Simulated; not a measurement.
# CoCl2F2H4, r2SCAN: a self-consistent calculation at fixed positions

Program: an electronic-structure code (development build), plane waves with its own PAW datasets. The cell is a known structure type with other elements put in, then strained and with its atoms displaced. It was generated, and needn't be a real material.

## Input

Lengths are in Å, energies in eV and positions fractional. Keys for the starting density, mixing and convergence are left out.

```yaml
crystal:
  lattice:
    - [3.698352, 4.348422, -0.00157]
    - [3.605698, -4.269573, -0.001508]
    - [0.473862, 0.005125, -3.595157]
  atoms:
    - { symbol: Co, position: [0.990469, 0.992037, 0.03271] }
    - { symbol: Cl, position: [0.226648, 0.245265, 0.448032] }
    - { symbol: Cl, position: [0.750405, 0.761228, 0.577408] }
    - { symbol: F, position: [0.229906, 0.764484, 0.972649] }
    - { symbol: F, position: [0.771737, 0.254387, 0.967073] }
    - { symbol: H, position: [0.381475, 0.743593, 0.803103] }
    - { symbol: H, position: [0.237784, 0.636509, 0.219892] }
    - { symbol: H, position: [0.604231, 0.223966, 0.165989] }
    - { symbol: H, position: [0.742796, 0.374191, 0.782421] }
  symmetry: { detect: false, time_reversal: true }
kpoints:
  mp_grid: { grid: [3, 4, 5], shift: [0.0, 0.5, 0.5] }
magnetization:
  spin_polarized: true
scf:
  occupations: { method: fermi_dirac }
  lower_state_search: "off"
hamiltonian:
  pseudopotentials: { kind: paw }
  xc: r2scan
basis:
  ecutwfc: 500
```

## Result

- Free energy: -8977.6633 eV per cell, -997.5181 eV per atom (its zero depends on the PAW datasets)
- Energy extrapolated to zero smearing: -8977.6331 eV per cell
- Valence electrons: 49
- k-points at the start of the run: 30
- Spin: collinear
- Total spin moment of the cell: about 1.2 μB

Electrons near each atom are the smooth valence density's integral over a sphere (radii in Å: Co 1.39, Cl 1.28, F 0.96, H 0.66). The spheres may overlap, only waves up to 11 Å⁻¹ are summed, and the values aren't ionic charges. The spin moments are the program's own, from other spheres that don't overlap.

| Atom | Electrons | Spin moment, μB |
|---|---|---|
| Co 1 | 16.38 | 1.78 |
| Cl 2 | 6.21 | -0.01 |
| Cl 3 | 6.24 | 0.00 |
| F 4 | 6.86 | -0.02 |
| F 5 | 6.91 | -0.03 |
| H 6 | 0.79 | -0.01 |
| H 7 | 0.68 | -0.04 |
| H 8 | 0.67 | -0.09 |
| H 9 | 1.04 | 0.00 |

Long-wave Fourier components of the smooth valence density, as its integral over the cell times exp(-iG·r), in electrons:

| h k l | d, Å | Re | Im |
|---|---|---|---|
| 1 0 0 | 5.602 | 16.7 | 0.89 |
| 0 1 0 | 5.486 | 15.3 | 0.73 |
| 1 -1 0 | 4.308 | 10.7 | 0.38 |
| 1 1 0 | 3.620 | 17.8 | 0.51 |
| 0 0 1 | 3.595 | 17.3 | -0.04 |
| 1 0 1 | 3.175 | 9.85 | -1.55 |
| 0 1 1 | 3.154 | 9.69 | -1.81 |
| 1 0 -1 | 2.895 | 15.7 | 3.35 |
| 0 1 -1 | 2.879 | 14.5 | 3.20 |
| 2 0 0 | 2.801 | -4.68 | 0.53 |
| 1 -1 1 | 2.760 | -3.95 | -4.86 |
| 1 -1 -1 | 2.760 | -4.08 | 2.80 |
| 0 2 0 | 2.743 | -5.02 | 2.44 |
| 1 1 1 | 2.736 | 28.7 | 0.13 |

This state isn't known to be the ground state.
